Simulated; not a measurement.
# Cu2Cr4S8, PBE: a self-consistent calculation at fixed positions

Program: an electronic-structure code (development build), plane waves with its own PAW datasets. The cell is a known structure type with other elements put in, then strained and with its atoms displaced. It was generated, and needn't be a real material.

## Input

Lengths are in Å, energies in eV and positions fractional. Keys for the starting density, mixing and convergence are left out.

```yaml
crystal:
  lattice:
    - [-0.02539, 4.894366, 4.891645]
    - [4.934296, -0.013513, 4.879769]
    - [4.941675, 4.889869, -0.020893]
  atoms:
    - { symbol: Cu, position: [0.116884, 0.115857, 0.126028] }
    - { symbol: Cu, position: [0.866853, 0.888595, 0.868597] }
    - { symbol: Cr, position: [0.494807, 0.493912, 0.509846] }
    - { symbol: Cr, position: [0.97646, 0.509216, 0.490975] }
    - { symbol: Cr, position: [0.503023, 0.510061, 0.993177] }
    - { symbol: Cr, position: [0.521077, 0.987423, 0.485288] }
    - { symbol: S, position: [0.244206, 0.259893, 0.257675] }
    - { symbol: S, position: [0.292144, 0.749649, 0.730842] }
    - { symbol: S, position: [0.269367, 0.253486, 0.703711] }
    - { symbol: S, position: [0.739021, 0.277873, 0.731659] }
    - { symbol: S, position: [0.721474, 0.258791, 0.246532] }
    - { symbol: S, position: [0.762095, 0.718124, 0.739846] }
    - { symbol: S, position: [0.231769, 0.72877, 0.25818] }
    - { symbol: S, position: [0.724313, 0.754319, 0.284482] }
kpoints:
  mp_grid: { grid: [3, 3, 3], shift: [0.5, 0.0, 0.5] }
magnetization:
  spin_polarized: false
scf:
  occupations: { method: fermi_dirac }
  lower_state_search: "off"
hamiltonian:
  pseudopotentials: { kind: paw }
  xc: pbe
basis:
  ecutwfc: 420
```

## Result

- Free energy: -33983.1182 eV per cell, -2427.3656 eV per atom (its zero depends on the PAW datasets)
- Energy extrapolated to zero smearing: -33982.7757 eV per cell
- Valence electrons: 142
- k-points at the start of the run: 14
- Spin: not polarised

Electrons near each atom are the smooth valence density's integral over a sphere (radii in Å: Cu 1.40, Cr 1.40, S 1.32). The spheres may overlap, only waves up to 11 Å⁻¹ are summed, and the values aren't ionic charges.

| Atom | Electrons |
|---|---|
| Cu 1 | 18.76 |
| Cu 2 | 18.64 |
| Cr 3 | 13.53 |
| Cr 4 | 13.76 |
| Cr 5 | 13.56 |
| Cr 6 | 13.76 |
| S 7 | 5.37 |
| S 8 | 5.46 |
| S 9 | 5.40 |
| S 10 | 5.53 |
| S 11 | 5.48 |
| S 12 | 5.50 |
| S 13 | 5.46 |
| S 14 | 5.58 |

Long-wave Fourier components of the smooth valence density, as the integral over the cell of the density times exp(-iG·r), in electrons:

| h k l | d, Å | Re | Im |
|---|---|---|---|
| 1 0 0 | 5.691 | -2.60 | 4.55 |
| 0 0 1 | 5.684 | -4.55 | -0.30 |
| 0 1 0 | 5.673 | -1.09 | 1.54 |
| 1 1 1 | 5.652 | 5.52 | 0.61 |
| 0 1 1 | 4.951 | 1.70 | -2.92 |
| 1 0 1 | 4.899 | -0.69 | -3.78 |
| 1 1 0 | 4.896 | 2.16 | -0.84 |
| 1 0 -1 | 3.493 | 31.2 | 0.49 |
| 1 -1 0 | 3.489 | 31.1 | 1.56 |
| 1 1 2 | 3.476 | -30.9 | -6.63 |
| 1 2 1 | 3.470 | -30.9 | 2.04 |
| 0 1 -1 | 3.466 | 30.8 | 0.63 |
| 2 1 1 | 3.460 | -31.2 | 0.13 |
| 1 -1 -1 | 2.987 | 37.6 | -0.94 |

This state isn't known to be the ground state. Spin polarisation was switched off, and a magnetic state may lie much lower.
